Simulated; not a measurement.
# KI, a composed functional: a self-consistent calculation at fixed positions

Program: an electronic-structure code (development build), plane waves with its own PAW datasets. The cell matches entry 9009735 of the Crystallography Open Database, at 0.961 times its volume per atom.

## Input

Lengths are in Å, energies in eV and positions fractional. Keys for the starting density, mixing and convergence are left out.

```yaml
crystal:
  lattice:
    - [0.0, 3.47856983, 3.47856983]
    - [3.47856983, 0.0, 3.47856983]
    - [3.47856983, 3.47856983, 0.0]
  atoms:
    - { symbol: K, position: [0.0, 0.0, 0.0] }
    - { symbol: I, position: [0.5, 0.5, 0.5] }
kpoints:
  mp_grid: { grid: [5, 5, 5], shift: [0.0, 0.0, 0.0] }
magnetization:
  spin_polarized: false
scf:
  occupations: { method: gaussian, width: 0.0893 }
  lower_state_search: "off"
hamiltonian:
  pseudopotentials: { kind: paw }
  xc: { exchange: { rpw86: 0.49, b88: 0.51 }, correlation: lyp }
basis:
  ecutwfc: 420
```

## Result

- Free energy: -9098.9913 eV per cell, -4549.4956 eV per atom (its zero depends on the PAW datasets)
- Energy extrapolated to zero smearing: -9098.9913 eV per cell
- Valence electrons: 26
- k-points at the start of the run: 10
- Spin: not polarised

Electrons near each atom are the smooth valence density's integral over a sphere (radii in Å: K 1.40, I 1.40). The spheres may overlap, only waves up to 11 Å⁻¹ are summed, and the values aren't ionic charges.

| Atom | Electrons |
|---|---|
| K 1 | 7.83 |
| I 2 | 15.15 |

Long-wave Fourier components of the smooth valence density, as its integral over the cell times exp(-iG·r), in electrons:

| h k l | d, Å | Re | Im |
|---|---|---|---|
| 0 1 0 | 4.017 | -6.31 | 0.00 |
| 1 0 0 | 4.017 | -6.31 | 0.00 |
| 1 1 1 | 4.017 | -6.31 | 0.00 |
| 0 0 1 | 4.017 | -6.31 | 0.00 |
| 0 1 1 | 3.479 | 17.1 | 0.00 |
| 1 0 1 | 3.479 | 17.1 | 0.00 |
| 1 1 0 | 3.479 | 17.1 | 0.00 |
| 1 -1 0 | 2.460 | 12.4 | 0.00 |
| 0 1 -1 | 2.460 | 12.4 | 0.00 |
| 1 0 -1 | 2.460 | 12.4 | 0.00 |
| 1 2 1 | 2.460 | 12.4 | 0.00 |
| 2 1 1 | 2.460 | 12.4 | 0.00 |
| 1 1 2 | 2.460 | 12.4 | 0.00 |
| 1 2 0 | 2.098 | -3.63 | 0.00 |

This state isn't known to be the ground state.
